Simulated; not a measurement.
# Hg8I4O4, PBE: a self-consistent calculation at fixed positions

Program: an electronic-structure code (development build), plane waves with its own PAW datasets. The cell is a slab in vacuum. It was generated, and needn't be a real material.

## Input

Lengths are in Å, energies in eV and positions fractional. Keys for the starting density, mixing and convergence are left out.

```yaml
crystal:
  lattice:
    - [7.152701, 0.0, 0.0]
    - [-3.462672, 9.065054, 0.0]
    - [0.0, 0.0, 19.434351]
  atoms:
    - { symbol: Hg, position: [0.779341, 0.863883, 0.032732] }
    - { symbol: Hg, position: [0.892065, 0.127008, 0.007256] }
    - { symbol: Hg, position: [0.301631, 0.228435, 0.185932] }
    - { symbol: Hg, position: [0.173395, 0.949858, 0.202619] }
    - { symbol: Hg, position: [0.377873, 0.509676, 0.037307] }
    - { symbol: Hg, position: [0.849319, 0.510929, 0.001624] }
    - { symbol: Hg, position: [0.704135, 0.582296, 0.194099] }
    - { symbol: Hg, position: [0.225933, 0.580998, 0.204423] }
    - { symbol: I, position: [0.447685, 0.207787, 0.001757] }
    - { symbol: I, position: [0.244807, 0.79463, 0.04104] }
    - { symbol: I, position: [0.594613, 0.847114, 0.22499] }
    - { symbol: I, position: [0.810297, 0.297743, 0.171139] }
    - { symbol: O, position: [0.688202, 0.642298, 0.052953] }
    - { symbol: O, position: [0.14386, 0.516115, 0.33046] }
    - { symbol: O, position: [0.373992, 0.443766, 0.161026] }
    - { symbol: O, position: [0.003843, 0.704719, 0.220279] }
kpoints:
  mp_grid: { grid: [3, 2, 1], shift: [0.5, 0.5, 0.0] }
magnetization:
  spin_polarized: false
scf:
  occupations: { method: fermi_dirac }
  lower_state_search: "off"
hamiltonian:
  pseudopotentials: { kind: paw }
  xc: pbe
basis:
  ecutwfc: 420
```

## Result

- Free energy: -142816.6544 eV per cell, -8926.0409 eV per atom (its zero depends on the PAW datasets)
- Energy extrapolated to zero smearing: -142816.4288 eV per cell
- Valence electrons: 252
- k-points at the start of the run: 3
- Spin: not polarised

Electrons near each atom are the smooth valence density's integral over a sphere (radii in Å: Hg 1.40, I 1.40, O 0.95). The spheres may overlap, only waves up to 11 Å⁻¹ are summed, and the values aren't ionic charges.

| Atom | Electrons |
|---|---|
| Hg 1 | 18.67 |
| Hg 2 | 18.53 |
| Hg 3 | 18.65 |
| Hg 4 | 18.51 |
| Hg 5 | 18.42 |
| Hg 6 | 18.42 |
| Hg 7 | 18.46 |
| Hg 8 | 18.45 |
| I 9 | 15.00 |
| I 10 | 15.00 |
| I 11 | 15.03 |
| I 12 | 15.02 |
| O 13 | 5.56 |
| O 14 | 5.18 |
| O 15 | 5.57 |
| O 16 | 5.47 |

Long-wave Fourier components of the smooth valence density, as its integral over the cell times exp(-iG·r), in electrons:

| h k l | d, Å | Re | Im |
|---|---|---|---|
| 0 0 1 | 19.434 | 154 | -138 |
| 0 0 2 | 9.717 | 12.3 | -97.7 |
| 0 1 0 | 9.065 | -28.1 | 15.3 |
| 0 1 1 | 8.215 | 5.54 | 20.7 |
| 0 1 -1 | 8.215 | -29.2 | -18.3 |
| 1 0 0 | 6.682 | -2.52 | -3.41 |
| 0 1 2 | 6.628 | 10.9 | -0.05 |
| 0 1 -2 | 6.628 | -2.12 | -22.8 |
| 1 -1 0 | 6.625 | 16.7 | -3.02 |
| 0 0 3 | 6.478 | 8.14 | 16.3 |
| 1 0 1 | 6.319 | -22.7 | 17.6 |
| 1 0 -1 | 6.319 | 15.4 | 10.1 |
| 1 -1 1 | 6.271 | 14.5 | -13.0 |
| 1 -1 -1 | 6.271 | 19.1 | 4.54 |

This state isn't known to be the ground state.
